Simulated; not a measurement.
# As3Ti2Cu, PBE: a self-consistent calculation at fixed positions

Program: an electronic-structure code (development build), plane waves with its own PAW datasets. The cell is a known structure type with other elements put in, at an estimated volume. It was generated, and needn't be a real material.

## Input

Lengths are in Å, energies in eV and positions fractional. Keys for the starting density, mixing and convergence are left out.

```yaml
crystal:
  lattice:
    - [3.741119, 0.0, 0.0]
    - [0.0, 3.741119, 0.0]
    - [0.0, 0.0, 8.242037]
  atoms:
    - { symbol: As, position: [0.0, 0.5, 0.3835] }
    - { symbol: As, position: [0.5, 0.0, 0.6165] }
    - { symbol: Ti, position: [0.0, 0.5, 0.7315] }
    - { symbol: Ti, position: [0.5, 0.0, 0.2685] }
    - { symbol: As, position: [0.5, 0.5, 0.0] }
    - { symbol: Cu, position: [0.0, 0.0, 0.0] }
kpoints:
  mp_grid: { grid: [5, 5, 3], shift: [0.0, 0.0, 0.5] }
magnetization:
  spin_polarized: false
scf:
  occupations: { method: fermi_dirac, width: 0.0723 }
  lower_state_search: "off"
hamiltonian:
  pseudopotentials: { kind: paw }
  xc: pbe
basis:
  ecutwfc: 420
```

## Result

- Free energy: -26195.3800 eV per cell, -4365.8967 eV per atom (its zero depends on the PAW datasets)
- Energy extrapolated to zero smearing: -26195.3488 eV per cell
- Valence electrons: 88
- k-points at the start of the run: 12
- Spin: not polarised

Electrons near each atom are the smooth valence density's integral over a sphere (radii in Å: As 1.40, Ti 1.40, Cu 1.40). The spheres may overlap, only waves up to 11 Å⁻¹ are summed, and the values aren't ionic charges.

| Atom | Electrons |
|---|---|
| As 1 | 14.00 |
| As 2 | 14.00 |
| Ti 3 | 10.61 |
| Ti 4 | 10.61 |
| As 5 | 14.05 |
| Cu 6 | 18.49 |

Long-wave Fourier components of the smooth valence density, as its integral over the cell times exp(-iG·r), in electrons:

| h k l | d, Å | Re | Im |
|---|---|---|---|
| 0 0 1 | 8.242 | 8.77 | 0.00 |
| 0 0 2 | 4.121 | 13.4 | 0.00 |
| 0 1 0 | 3.741 | 4.41 | 0.00 |
| 1 0 0 | 3.741 | 4.41 | 0.00 |
| 0 1 1 | 3.407 | 4.47 | -1.21 |
| 0 1 -1 | 3.407 | 4.47 | 1.21 |
| 1 0 1 | 3.407 | 4.47 | 1.21 |
| 1 0 -1 | 3.407 | 4.47 | -1.21 |
| 0 1 2 | 2.770 | 4.52 | -15.7 |
| 0 1 -2 | 2.770 | 4.52 | 15.7 |
| 1 0 2 | 2.770 | 4.52 | 15.7 |
| 1 0 -2 | 2.770 | 4.52 | -15.7 |
| 0 0 3 | 2.747 | 39.1 | 0.00 |
| 1 1 0 | 2.645 | -8.44 | 0.00 |

This state isn't known to be the ground state.
